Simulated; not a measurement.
# Mg2H4, PBE: a self-consistent calculation at fixed positions

Program: an electronic-structure code (development build), plane waves with its own PAW datasets. The cell is strained, with displaced atoms. It was generated, and needn't be a real material.

## Input

Lengths are in Å, energies in eV and positions fractional. Keys for the starting density, mixing and convergence are left out.

```yaml
crystal:
  lattice:
    - [4.425296, 0.041124, -0.037344]
    - [0.041124, 4.432655, -0.027494]
    - [-0.024726, -0.018205, 2.956364]
  atoms:
    - { symbol: Mg, position: [0.97549, 0.014995, 0.991026] }
    - { symbol: Mg, position: [0.525265, 0.539841, 0.472843] }
    - { symbol: H, position: [0.276013, 0.29845, 0.983757] }
    - { symbol: H, position: [0.172498, 0.791833, 0.497566] }
    - { symbol: H, position: [0.667629, 0.670673, 0.979752] }
    - { symbol: H, position: [0.818482, 0.172644, 0.47141] }
kpoints:
  mp_grid: { grid: [4, 4, 6], shift: [0.0, 0.5, 0.5] }
magnetization:
  spin_polarized: false
scf:
  occupations: { method: fermi_dirac }
  lower_state_search: "off"
hamiltonian:
  pseudopotentials: { kind: paw }
  xc: pbe
basis:
  ecutwfc: 420
```

## Result

- Free energy: -3911.6335 eV per cell, -651.9389 eV per atom (its zero depends on the PAW datasets)
- Energy extrapolated to zero smearing: -3911.6335 eV per cell
- Valence electrons: 24
- k-points at the start of the run: 48
- Spin: not polarised

Electrons near each atom are the smooth valence density's integral over a sphere (radii in Å: Mg 1.40, H 0.66). The spheres may overlap, only waves up to 11 Å⁻¹ are summed, and the values aren't ionic charges.

| Atom | Electrons |
|---|---|
| Mg 1 | 9.22 |
| Mg 2 | 9.19 |
| H 3 | 0.68 |
| H 4 | 0.70 |
| H 5 | 0.76 |
| H 6 | 0.74 |

Long-wave Fourier components of the smooth valence density, as its integral over the cell times exp(-iG·r), in electrons:

| h k l | d, Å | Re | Im |
|---|---|---|---|
| 0 1 0 | 4.432 | 0.18 | 1.23 |
| 1 0 0 | 4.424 | 0.23 | 2.38 |
| 1 1 0 | 3.160 | 14.3 | -2.56 |
| 1 -1 0 | 3.103 | 14.6 | 2.65 |
| 0 0 1 | 2.956 | 0.10 | -0.78 |
| 1 0 -1 | 2.477 | 11.4 | -1.42 |
| 0 1 -1 | 2.473 | 11.4 | -3.57 |
| 0 1 1 | 2.446 | 11.7 | -0.96 |
| 1 0 1 | 2.439 | 11.7 | 1.24 |
| 0 2 0 | 2.216 | 9.78 | -4.53 |
| 2 0 0 | 2.212 | 10.1 | -0.43 |
| 1 1 -1 | 2.181 | -1.07 | 3.13 |
| 1 -1 -1 | 2.143 | 1.77 | 1.43 |
| 1 1 1 | 2.137 | -1.76 | 1.49 |

This state isn't known to be the ground state.
